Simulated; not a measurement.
# F10Ag2Si2, r2SCAN: a self-consistent calculation at fixed positions

Program: an electronic-structure code (development build), plane waves with its own PAW datasets. The cell is a known structure type with other elements put in, then strained and with its atoms displaced. It was generated, and needn't be a real material.

## Input

Lengths are in Å, energies in eV and positions fractional. Keys for the starting density, mixing and convergence are left out.

```yaml
crystal:
  lattice:
    - [6.816803, -0.081839, -0.073718]
    - [-0.081839, 6.861159, 0.031376]
    - [-0.044142, 0.018788, 4.185743]
  atoms:
    - { symbol: F, position: [0.326157, 0.585724, 0.205753] }
    - { symbol: F, position: [0.901903, 0.317251, 0.196538] }
    - { symbol: F, position: [0.189885, 0.90933, 0.204048] }
    - { symbol: F, position: [0.593997, 0.183842, 0.201098] }
    - { symbol: F, position: [0.682882, 0.407187, 0.791674] }
    - { symbol: F, position: [0.084196, 0.68143, 0.798661] }
    - { symbol: F, position: [0.81238, 0.106259, 0.80903] }
    - { symbol: F, position: [0.407605, 0.809688, 0.794209] }
    - { symbol: F, position: [0.252633, 0.252002, 0.696542] }
    - { symbol: F, position: [0.747867, 0.746131, 0.301449] }
    - { symbol: Ag, position: [0.250567, 0.247657, 0.176367] }
    - { symbol: Ag, position: [0.746754, 0.75491, 0.800436] }
    - { symbol: Si, position: [0.253524, 0.748786, 0.98434] }
    - { symbol: Si, position: [0.750245, 0.25337, 0.99734] }
kpoints:
  mp_grid: { grid: [3, 3, 4], shift: [0.5, 0.0, 0.0] }
magnetization:
  spin_polarized: false
scf:
  occupations: { method: methfessel_paxton, width: 0.0175 }
  lower_state_search: "off"
hamiltonian:
  pseudopotentials: { kind: paw }
  xc: r2scan
basis:
  ecutwfc: 500
```

## Result

- Free energy: -24585.7063 eV per cell, -1756.1219 eV per atom (its zero depends on the PAW datasets)
- Energy extrapolated to zero smearing: -24585.7063 eV per cell
- Valence electrons: 116
- k-points at the start of the run: 19
- Spin: not polarised

Electrons near each atom are the smooth valence density's integral over a sphere (radii in Å: F 0.96, Ag 1.40, Si 1.40). The spheres may overlap, only waves up to 11 Å⁻¹ are summed, and the values aren't ionic charges.

| Atom | Electrons |
|---|---|
| F 1 | 6.89 |
| F 2 | 7.00 |
| F 3 | 6.89 |
| F 4 | 6.95 |
| F 5 | 6.96 |
| F 6 | 6.94 |
| F 7 | 7.01 |
| F 8 | 6.99 |
| F 9 | 6.74 |
| F 10 | 6.74 |
| Ag 11 | 18.14 |
| Ag 12 | 18.11 |
| Si 13 | 11.50 |
| Si 14 | 13.53 |

Long-wave Fourier components of the smooth valence density, as its integral over the cell times exp(-iG·r), in electrons:

| h k l | d, Å | Re | Im |
|---|---|---|---|
| 0 1 0 | 6.859 | -0.39 | -0.77 |
| 1 0 0 | 6.814 | -1.39 | 0.70 |
| 1 -1 0 | 4.893 | 15.2 | 0.24 |
| 1 1 0 | 4.778 | -15.0 | -0.67 |
| 0 0 1 | 4.185 | 25.6 | 0.92 |
| 1 0 -1 | 3.600 | 23.3 | -1.37 |
| 0 1 1 | 3.586 | -22.5 | -2.90 |
| 0 1 -1 | 3.559 | 23.3 | -2.30 |
| 1 0 1 | 3.533 | -22.5 | -0.79 |
| 0 2 0 | 3.430 | -48.9 | -0.21 |
| 2 0 0 | 3.407 | -48.0 | 0.53 |
| 1 -1 -1 | 3.215 | -1.99 | 0.65 |
| 1 1 -1 | 3.162 | 3.09 | 0.79 |
| 1 -1 1 | 3.147 | -3.31 | 0.55 |

This state isn't known to be the ground state.
